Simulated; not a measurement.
# C, PBE: a self-consistent calculation at fixed positions

Program: an electronic-structure code (development build), plane waves with its own PAW datasets. The system is an isolated atom, molecule or cluster in a periodic box.

## Input

Lengths are in Å, energies in eV and positions fractional. Keys for the starting density, mixing and convergence are left out.

```yaml
crystal:
  lattice:
    - [7.051466, 0.0, 0.0]
    - [0.0, 7.051466, 0.0]
    - [0.0, 0.0, 7.051466]
  atoms:
    - { symbol: C, position: [0.5, 0.5, 0.5], spin: 2.0 }
kpoints:
  mp_grid: { grid: [1, 1, 1], shift: [0.0, 0.0, 0.0] }
magnetization:
  spin_polarized: true
scf:
  occupations: { method: fermi_dirac, width: 0.0349 }
hamiltonian:
  pseudopotentials: { kind: paw }
  xc: pbe
basis:
  ecutwfc: 420
```

## Result

- Free energy: -243.0732 eV per cell, -243.0732 eV per atom (its zero depends on the PAW datasets)
- Energy extrapolated to zero smearing: -243.0730 eV per cell
- Valence electrons: 4
- k-points at the start of the run: 1 (the crystal's symmetry wasn't imposed)
- Spin: collinear
- Total spin moment of the cell: about 2.0 μB

Electrons near each atom are the smooth valence density's integral over a sphere (radii in Å: C 1.06). The spheres may overlap, only waves up to 11 Å⁻¹ are summed, and the values aren't ionic charges. The spin moments are the program's own, from other spheres that don't overlap.

| Atom | Electrons | Spin moment, μB |
|---|---|---|
| C 1 | 2.89 | 2.00 |

Long-wave Fourier components of the smooth valence density, as its integral over the cell times exp(-iG·r), in electrons:

| h k l | d, Å | Re | Im |
|---|---|---|---|
| 0 0 1 | 7.051 | -3.53 | 0.00 |
| 0 1 0 | 7.051 | -3.53 | 0.00 |
| 1 0 0 | 7.051 | -3.52 | 0.00 |
| 0 1 1 | 4.986 | 3.22 | 0.00 |
| 0 1 -1 | 4.986 | 3.04 | 0.00 |
| 1 0 1 | 4.986 | 3.20 | 0.00 |
| 1 0 -1 | 4.986 | 3.04 | 0.00 |
| 1 1 0 | 4.986 | 3.21 | 0.00 |
| 1 -1 0 | 4.986 | 3.04 | 0.00 |
| 1 1 1 | 4.071 | -3.00 | 0.00 |
| 1 1 -1 | 4.071 | -2.71 | 0.00 |
| 1 -1 1 | 4.071 | -2.71 | 0.00 |
| 1 -1 -1 | 4.071 | -2.72 | 0.00 |
| 0 0 2 | 3.526 | 2.49 | 0.00 |

This state isn't known to be the ground state.
